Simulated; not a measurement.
# Mg4Ca4B4, a composed functional: a self-consistent calculation at fixed positions

Program: an electronic-structure code (development build), plane waves with its own PAW datasets. The cell is a known structure type with other elements put in, then strained and with its atoms displaced. It was generated, and needn't be a real material.

## Input

Lengths are in Å, energies in eV and positions fractional. Keys for the starting density, mixing and convergence are left out.

```yaml
crystal:
  lattice:
    - [7.301848, 0.035467, -0.09836]
    - [0.021027, 4.250505, 0.027692]
    - [-0.109372, 0.051938, 7.969203]
  atoms:
    - { symbol: Mg, position: [0.653006, 0.248149, 0.047952] }
    - { symbol: Mg, position: [0.825219, 0.774677, 0.540675] }
    - { symbol: Mg, position: [0.143596, 0.249643, 0.41648] }
    - { symbol: Mg, position: [0.355058, 0.721234, 0.959812] }
    - { symbol: Ca, position: [0.514344, 0.219346, 0.654961] }
    - { symbol: Ca, position: [0.016576, 0.738367, 0.182497] }
    - { symbol: Ca, position: [0.023852, 0.232133, 0.807456] }
    - { symbol: Ca, position: [0.470188, 0.735308, 0.321842] }
    - { symbol: B, position: [0.259896, 0.258445, 0.092933] }
    - { symbol: B, position: [0.224613, 0.809743, 0.609178] }
    - { symbol: B, position: [0.783712, 0.273815, 0.391985] }
    - { symbol: B, position: [0.734464, 0.734547, 0.890866] }
kpoints:
  mp_grid: { grid: [3, 4, 3], shift: [0.5, 0.5, 0.0] }
magnetization:
  spin_polarized: false
scf:
  occupations: { method: fermi_dirac }
  lower_state_search: "off"
hamiltonian:
  pseudopotentials: { kind: paw }
  xc: { exchange: { b88: 0.7, rpbe: 0.3 }, correlation: vwn5 }
basis:
  ecutwfc: 420
```

## Result

- Free energy: -15765.1806 eV per cell, -1313.7651 eV per atom (its zero depends on the PAW datasets)
- Energy extrapolated to zero smearing: -15765.0083 eV per cell
- Valence electrons: 92
- k-points at the start of the run: 18
- Spin: not polarised

Electrons near each atom are the smooth valence density's integral over a sphere (radii in Å: Mg 1.40, Ca 1.40, B 1.15). The spheres may overlap, only waves up to 11 Å⁻¹ are summed, and the values aren't ionic charges.

| Atom | Electrons |
|---|---|
| Mg 1 | 8.92 |
| Mg 2 | 9.01 |
| Mg 3 | 9.01 |
| Mg 4 | 9.01 |
| Ca 5 | 8.47 |
| Ca 6 | 8.50 |
| Ca 7 | 8.45 |
| Ca 8 | 8.48 |
| B 9 | 2.46 |
| B 10 | 2.38 |
| B 11 | 2.42 |
| B 12 | 2.35 |

Long-wave Fourier components of the smooth valence density, as its integral over the cell times exp(-iG·r), in electrons:

| h k l | d, Å | Re | Im |
|---|---|---|---|
| 0 0 1 | 7.966 | -1.09 | -2.97 |
| 1 0 0 | 7.300 | -0.38 | -1.87 |
| 1 0 -1 | 5.457 | -2.52 | -1.07 |
| 1 0 1 | 5.310 | -8.52 | -3.22 |
| 0 1 0 | 4.250 | 1.04 | -0.28 |
| 0 0 2 | 3.983 | 10.1 | 0.84 |
| 0 1 1 | 3.771 | 5.26 | 3.71 |
| 0 1 -1 | 3.729 | -12.1 | -2.85 |
| 1 1 0 | 3.689 | 1.81 | -0.41 |
| 1 -1 0 | 3.657 | 0.26 | 3.02 |
| 2 0 0 | 3.650 | 6.69 | -3.03 |
| 1 0 -2 | 3.537 | -14.4 | 1.09 |
| 1 0 2 | 3.457 | 4.49 | 7.15 |
| 1 -1 -1 | 3.356 | -16.3 | -0.81 |

This state isn't known to be the ground state.
